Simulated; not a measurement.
# PbAg, PBEsol: a self-consistent calculation at fixed positions

Program: an electronic-structure code (development build), plane waves with its own PAW datasets. The cell is a known structure type with other elements put in, then strained and with its atoms displaced. It was generated, and needn't be a real material.

## Input

Lengths are in Å, energies in eV and positions fractional. Keys for the starting density, mixing and convergence are left out.

```yaml
crystal:
  lattice:
    - [3.466137, -0.006351, -0.019585]
    - [-0.006351, 3.496791, -0.007878]
    - [-0.019585, -0.007878, 3.476816]
  atoms:
    - { symbol: Pb, position: [0.499426, 0.508764, 0.480313] }
    - { symbol: Ag, position: [0.014267, 0.010017, 0.964127] }
kpoints:
  mp_grid: { grid: [5, 5, 5], shift: [0.5, 0.5, 0.0] }
magnetization:
  spin_polarized: false
scf:
  occupations: { method: methfessel_paxton, width: 0.0415 }
  lower_state_search: "off"
hamiltonian:
  pseudopotentials: { kind: paw }
  xc: pbesol
basis:
  ecutwfc: 420
```

## Result

- Free energy: -19276.9104 eV per cell, -9638.4552 eV per atom (its zero depends on the PAW datasets)
- Energy extrapolated to zero smearing: -19276.9104 eV per cell
- Valence electrons: 33
- k-points at the start of the run: 63
- Spin: not polarised

Electrons near each atom are the smooth valence density's integral over a sphere (radii in Å: Pb 1.40, Ag 1.40). The spheres may overlap, only waves up to 11 Å⁻¹ are summed, and the values aren't ionic charges.

| Atom | Electrons |
|---|---|
| Pb 1 | 12.10 |
| Ag 2 | 18.07 |

Long-wave Fourier components of the smooth valence density, as its integral over the cell times exp(-iG·r), in electrons:

| h k l | d, Å | Re | Im |
|---|---|---|---|
| 0 1 0 | 3.497 | 5.28 | -0.40 |
| 0 0 1 | 3.477 | 4.98 | 2.04 |
| 1 0 0 | 3.466 | 5.24 | -1.27 |
| 0 1 -1 | 2.471 | 16.1 | -4.09 |
| 1 0 -1 | 2.469 | 16.0 | -4.02 |
| 1 -1 0 | 2.466 | 16.5 | 0.06 |
| 0 1 1 | 2.460 | 16.3 | 2.13 |
| 1 1 0 | 2.457 | 16.3 | -1.92 |
| 1 0 1 | 2.441 | 16.2 | 2.16 |
| 1 1 -1 | 2.017 | 3.59 | -2.36 |
| 1 -1 -1 | 2.016 | 3.86 | -1.82 |
| 1 -1 1 | 2.007 | 4.00 | 0.88 |
| 1 1 1 | 1.996 | 4.07 | 0.30 |
| 0 2 0 | 1.748 | 9.98 | -1.21 |

This state isn't known to be the ground state.
